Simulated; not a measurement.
# Cr2As2Ba, a composed functional: a self-consistent calculation at fixed positions

Program: an electronic-structure code (development build), plane waves with its own PAW datasets. The cell is a known structure type with other elements put in, at an estimated volume. It was generated, and needn't be a real material.

## Input

Lengths are in Å, energies in eV and positions fractional. Keys for the starting density, mixing and convergence are left out.

```yaml
crystal:
  lattice:
    - [2.241874, 3.883039, 0.0]
    - [-2.241874, 3.883039, 0.0]
    - [0.0, 0.0, 7.613913]
  atoms:
    - { symbol: Cr, position: [0.3333, 0.3334, 0.6247], spin: 3.0 }
    - { symbol: Cr, position: [0.6667, 0.6666, 0.3753], spin: 3.0 }
    - { symbol: As, position: [0.3333, 0.3334, 0.268], spin: 0.0 }
    - { symbol: As, position: [0.6667, 0.6666, 0.732], spin: 0.0 }
    - { symbol: Ba, position: [0.0, 0.0, 0.0], spin: 0.0 }
kpoints:
  mp_grid: { grid: [3, 3, 1], shift: [0, 0, 0] }
magnetization:
  spin_polarized: true
scf:
  occupations: { method: fermi_dirac }
hamiltonian:
  pseudopotentials: { kind: paw }
  xc: { exchange: pbe, correlation: pbe, exx: { coeff: 0.129 } }
basis:
  ecutwfc: 420
```

## Result

The hybrid ran on the mesh above. Its free energy and density were then corrected to a 5×5×3 mesh, by adding the change that a PBE run showed between the two meshes.

- Free energy: -22421.6580 eV per cell, -4484.3316 eV per atom (its zero depends on the PAW datasets)
- Valence electrons: 68
- k-points at the start of the run: 4
- Spin: collinear
- Total spin moment of the cell: about 8.0 μB

Electrons near each atom are the smooth valence density's integral over a sphere (radii in Å: Cr 1.40, As 1.40, Ba 1.40). The spheres may overlap, only waves up to 11 Å⁻¹ are summed, and the values aren't ionic charges. The spin moments are the program's own, from other spheres that don't overlap.

| Atom | Electrons | Spin moment, μB |
|---|---|---|
| Cr 1 | 12.91 | 3.75 |
| Cr 2 | 12.91 | 3.75 |
| As 3 | 14.10 | -0.26 |
| As 4 | 14.10 | -0.26 |
| Ba 5 | 7.39 | 0.02 |

Long-wave Fourier components of the smooth valence density, as its integral over the cell times exp(-iG·r), in electrons:

| h k l | d, Å | Re | Im |
|---|---|---|---|
| 0 0 1 | 7.614 | -13.4 | 0.00 |
| 0 1 0 | 3.883 | -17.4 | 0.00 |
| 1 0 0 | 3.883 | -17.4 | 0.00 |
| 1 1 0 | 3.883 | -17.4 | 0.00 |
| 0 0 2 | 3.807 | -17.7 | 0.00 |
| 0 1 1 | 3.459 | 6.24 | 0.00 |
| 0 1 -1 | 3.459 | 19.2 | 0.00 |
| 1 0 1 | 3.459 | 6.23 | 0.00 |
| 1 0 -1 | 3.459 | 19.2 | 0.00 |
| 1 1 1 | 3.459 | 19.2 | 0.00 |
| 1 1 -1 | 3.459 | 6.23 | 0.00 |
| 0 1 2 | 2.718 | 0.37 | 0.00 |
| 0 1 -2 | 2.718 | 23.5 | 0.00 |
| 1 0 2 | 2.718 | 0.35 | 0.00 |

This state isn't known to be the ground state.
